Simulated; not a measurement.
# Mn2S4Cs4, r2SCAN with spin-orbit coupling: a self-consistent calculation at fixed positions

Program: an electronic-structure code (development build), plane waves with its own PAW datasets. The cell is strained, with displaced atoms. It was generated, and needn't be a real material.

## Input

Lengths are in Å, energies in eV and positions fractional. Keys for the starting density, mixing and convergence are left out.

```yaml
crystal:
  lattice:
    - [0.040278, 0.131277, 6.50065]
    - [7.513972, -0.103154, 0.047656]
    - [3.643187, 6.957811, -3.085467]
  atoms:
    - { symbol: Mn, position: [0.250413, 0.988999, 0.007565] }
    - { symbol: Mn, position: [0.734102, 0.994476, 0.006607] }
    - { symbol: S, position: [0.917851, 0.258851, 0.812955] }
    - { symbol: S, position: [0.08203, 0.731699, 0.18747] }
    - { symbol: S, position: [0.604978, 0.075925, 0.194041] }
    - { symbol: S, position: [0.393899, 0.929814, 0.802159] }
    - { symbol: Cs, position: [0.147705, 0.191275, 0.295838] }
    - { symbol: Cs, position: [0.857386, 0.799886, 0.695867] }
    - { symbol: Cs, position: [0.335379, 0.489764, 0.699667] }
    - { symbol: Cs, position: [0.649161, 0.496751, 0.302641] }
kpoints:
  mp_grid: { grid: [3, 3, 3], shift: [0.5, 0.0, 0.5] }
magnetization:
  noncollinear: true
  spin_orbit: true
scf:
  occupations: { method: fermi_dirac }
hamiltonian:
  pseudopotentials: { kind: paw_fr }
  xc: r2scan
basis:
  ecutwfc: 500
```

## Result

- Free energy: -34125.9024 eV per cell, -3412.5902 eV per atom (its zero depends on the PAW datasets)
- Energy extrapolated to zero smearing: -34125.6824 eV per cell
- Valence electrons: 90
- k-points at the start of the run: 14
- Spin: spinor wavefunctions, with every site's spin moment under 0.01 μB

Electrons near each atom are the smooth valence density's integral over a sphere (radii in Å: Mn 1.40, S 1.32, Cs 1.40). The spheres may overlap, only waves up to 11 Å⁻¹ are summed, and the values aren't ionic charges.

| Atom | Electrons |
|---|---|
| Mn 1 | 14.20 |
| Mn 2 | 14.22 |
| S 3 | 5.26 |
| S 4 | 5.27 |
| S 5 | 5.32 |
| S 6 | 5.28 |
| Cs 7 | 6.69 |
| Cs 8 | 6.69 |
| Cs 9 | 6.69 |
| Cs 10 | 6.68 |

Long-wave Fourier components of the smooth valence density, as its integral over the cell times exp(-iG·r), in electrons:

| h k l | d, Å | Re | Im |
|---|---|---|---|
| 0 0 1 | 7.069 | 26.6 | -1.26 |
| 0 1 0 | 6.710 | 26.9 | 0.76 |
| 0 1 1 | 6.559 | 26.4 | -0.09 |
| 1 0 0 | 5.995 | 0.31 | -0.57 |
| 1 0 -1 | 5.814 | -2.45 | -0.78 |
| 1 1 0 | 4.946 | -1.12 | 0.55 |
| 1 -1 -1 | 4.881 | -1.33 | 0.33 |
| 1 -1 0 | 4.110 | 0.39 | -0.37 |
| 1 1 1 | 4.077 | -2.41 | -0.84 |
| 0 1 -1 | 4.042 | 32.1 | 2.10 |
| 1 1 -1 | 4.029 | 0.95 | 0.34 |
| 0 1 2 | 3.944 | 31.7 | -0.37 |
| 1 -1 -2 | 3.929 | -2.93 | 0.00 |
| 1 0 1 | 3.890 | 0.42 | 0.33 |

A later search on this cell and these settings reached a lower state, so the state above isn't the ground state.
